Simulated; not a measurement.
# KCdN3Bi6, a composed functional: a self-consistent calculation at fixed positions

Program: an electronic-structure code (development build), plane waves with its own PAW datasets. The cell is disordered. It was generated, and needn't be a real material.

## Input

Lengths are in Å, energies in eV and positions fractional. Keys for the starting density, mixing and convergence are left out.

```yaml
crystal:
  lattice:
    - [6.707471, -0.008523, 1.565231]
    - [0.09591, 5.016808, -0.376024]
    - [0.775687, 0.24086, 9.923745]
  atoms:
    - { symbol: K, position: [0.286676, 0.446014, 0.174699] }
    - { symbol: Cd, position: [0.336112, 0.977803, 0.553495] }
    - { symbol: "N", position: [0.07218, 0.917571, 0.851913] }
    - { symbol: "N", position: [0.933919, 0.125786, 0.101218] }
    - { symbol: "N", position: [0.350967, 0.666479, 0.780987] }
    - { symbol: Bi, position: [0.773768, 0.64648, 0.194779] }
    - { symbol: Bi, position: [0.62322, 0.467352, 0.516391] }
    - { symbol: Bi, position: [0.958138, 0.979263, 0.399604] }
    - { symbol: Bi, position: [0.597115, 0.924206, 0.941593] }
    - { symbol: Bi, position: [0.065169, 0.487639, 0.556774] }
    - { symbol: Bi, position: [0.913076, 0.416684, 0.88139] }
kpoints:
  mp_grid: { grid: [3, 4, 2], shift: [0.0, 0.0, 0.0] }
magnetization:
  spin_polarized: false
scf:
  occupations: { method: fermi_dirac }
  lower_state_search: "off"
hamiltonian:
  pseudopotentials: { kind: paw }
  xc: { exchange: { pbe: 0.82, slater: 0.18 }, correlation: lyp }
basis:
  ecutwfc: 420
```

## Result

- Free energy: -84720.2186 eV per cell, -7701.8381 eV per atom (its zero depends on the PAW datasets)
- Energy extrapolated to zero smearing: -84720.0808 eV per cell
- Valence electrons: 134
- k-points at the start of the run: 14
- Spin: not polarised

Electrons near each atom are the smooth valence density's integral over a sphere (radii in Å: K 1.40, Cd 1.40, N 1.02, Bi 1.40). The spheres may overlap, only waves up to 11 Å⁻¹ are summed, and the values aren't ionic charges.

| Atom | Electrons |
|---|---|
| K 1 | 7.83 |
| Cd 2 | 18.63 |
| N 3 | 4.24 |
| N 4 | 4.29 |
| N 5 | 4.23 |
| Bi 6 | 12.76 |
| Bi 7 | 12.76 |
| Bi 8 | 12.82 |
| Bi 9 | 12.68 |
| Bi 10 | 12.85 |
| Bi 11 | 12.66 |

Long-wave Fourier components of the smooth valence density, as its integral over the cell times exp(-iG·r), in electrons:

| h k l | d, Å | Re | Im |
|---|---|---|---|
| 0 0 1 | 9.478 | -16.6 | 4.13 |
| 1 0 0 | 6.564 | 11.9 | 6.87 |
| 1 0 1 | 6.375 | 13.0 | 14.2 |
| 0 1 0 | 5.025 | -2.98 | 9.87 |
| 1 0 -1 | 4.764 | -10.6 | 23.5 |
| 0 0 2 | 4.739 | 28.7 | -1.72 |
| 1 0 2 | 4.552 | -23.6 | 11.5 |
| 0 1 -1 | 4.537 | -3.70 | -0.12 |
| 0 1 1 | 4.348 | -0.57 | 3.76 |
| 1 1 0 | 4.021 | -10.5 | -20.7 |
| 1 -1 1 | 3.984 | -1.51 | -6.18 |
| 1 -1 0 | 3.960 | -5.30 | -3.68 |
| 1 1 1 | 3.910 | 0.99 | 4.50 |
| 0 1 -2 | 3.540 | 14.4 | -19.2 |

This state isn't known to be the ground state.
